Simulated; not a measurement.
# Ir8Lu8Si8, PBE: a self-consistent calculation at fixed positions

Program: an electronic-structure code (development build), plane waves with its own PAW datasets. The cell is disordered. It was generated, and needn't be a real material.

## Input

Lengths are in Å, energies in eV and positions fractional. Keys for the starting density, mixing and convergence are left out.

```yaml
crystal:
  lattice:
    - [7.898468, 0.374051, -0.983778]
    - [-0.31602, 7.176925, 1.410282]
    - [0.745497, -0.423148, 7.133147]
  atoms:
    - { symbol: Ir, position: [0.736232, 0.915096, 0.122209] }
    - { symbol: Ir, position: [0.66817, 0.612931, 0.981946] }
    - { symbol: Ir, position: [0.344688, 0.213291, 0.043896] }
    - { symbol: Ir, position: [0.602492, 0.994833, 0.616511] }
    - { symbol: Ir, position: [0.333866, 0.527414, 0.860225] }
    - { symbol: Ir, position: [0.083851, 0.100444, 0.213318] }
    - { symbol: Ir, position: [0.194831, 0.984691, 0.534683] }
    - { symbol: Ir, position: [0.306262, 0.256136, 0.678954] }
    - { symbol: Lu, position: [0.169672, 0.429123, 0.346008] }
    - { symbol: Lu, position: [0.902024, 0.595978, 0.565948] }
    - { symbol: Lu, position: [0.428606, 0.878834, 0.934037] }
    - { symbol: Lu, position: [0.995575, 0.212732, 0.83995] }
    - { symbol: Lu, position: [0.466148, 0.787622, 0.354888] }
    - { symbol: Lu, position: [0.850587, 0.214603, 0.447312] }
    - { symbol: Lu, position: [0.635146, 0.319967, 0.777263] }
    - { symbol: Lu, position: [0.010017, 0.581146, 0.975744] }
    - { symbol: Si, position: [0.447081, 0.484695, 0.164313] }
    - { symbol: Si, position: [0.084605, 0.777782, 0.300079] }
    - { symbol: Si, position: [0.115542, 0.907652, 0.988582] }
    - { symbol: Si, position: [0.698409, 0.51116, 0.301426] }
    - { symbol: Si, position: [0.223407, 0.667353, 0.577184] }
    - { symbol: Si, position: [0.581281, 0.230596, 0.237882] }
    - { symbol: Si, position: [0.937884, 0.916482, 0.683052] }
    - { symbol: Si, position: [0.478417, 0.43625, 0.466275] }
kpoints:
  mp_grid: { grid: [3, 3, 3], shift: [0.5, 0.0, 0.5] }
magnetization:
  spin_polarized: false
scf:
  occupations: { method: fermi_dirac, width: 0.0812 }
  lower_state_search: "off"
hamiltonian:
  pseudopotentials: { kind: paw }
  xc: pbe
basis:
  ecutwfc: 420
```

## Result

- Free energy: -218423.9196 eV per cell, -9100.9967 eV per atom (its zero depends on the PAW datasets)
- Energy extrapolated to zero smearing: -218423.7392 eV per cell
- Valence electrons: 368
- k-points at the start of the run: 14
- Spin: not polarised

Electrons near each atom are the smooth valence density's integral over a sphere (radii in Å: Ir 1.40, Lu 1.40, Si 1.40). The spheres may overlap, only waves up to 11 Å⁻¹ are summed, and the values aren't ionic charges.

| Atom | Electrons |
|---|---|
| Ir 1 | 15.77 |
| Ir 2 | 16.29 |
| Ir 3 | 16.41 |
| Ir 4 | 15.89 |
| Ir 5 | 16.42 |
| Ir 6 | 16.42 |
| Ir 7 | 16.32 |
| Ir 8 | 16.36 |
| Lu 9 | 23.44 |
| Lu 10 | 23.32 |
| Lu 11 | 23.26 |
| Lu 12 | 23.29 |
| Lu 13 | 23.22 |
| Lu 14 | 23.35 |
| Lu 15 | 23.20 |
| Lu 16 | 23.18 |
| Si 17 | 4.84 |
| Si 18 | 3.97 |
| Si 19 | 3.99 |
| Si 20 | 4.30 |
| Si 21 | 4.19 |
| Si 22 | 3.89 |
| Si 23 | 3.71 |
| Si 24 | 4.34 |

Long-wave Fourier components of the smooth valence density, as its integral over the cell times exp(-iG·r), in electrons:

| h k l | d, Å | Re | Im |
|---|---|---|---|
| 1 0 0 | 7.965 | 5.33 | -14.2 |
| 0 1 0 | 7.259 | -9.34 | -25.2 |
| 0 0 1 | 7.123 | 7.12 | 22.7 |
| 0 1 1 | 5.446 | 18.0 | 2.46 |
| 1 -1 0 | 5.413 | -18.2 | 29.8 |
| 1 0 -1 | 5.363 | -6.57 | 1.75 |
| 1 1 0 | 5.318 | -32.9 | -32.2 |
| 1 0 1 | 5.258 | -30.9 | -16.6 |
| 0 1 -1 | 4.785 | -33.4 | 26.2 |
| 1 -1 -1 | 4.557 | -17.7 | 9.74 |
| 1 1 1 | 4.437 | -21.2 | 9.88 |
| 1 1 -1 | 4.105 | -5.75 | -6.57 |
| 1 -1 1 | 4.099 | 57.2 | -19.3 |
| 2 0 0 | 3.982 | 22.1 | 6.25 |

This state isn't known to be the ground state.
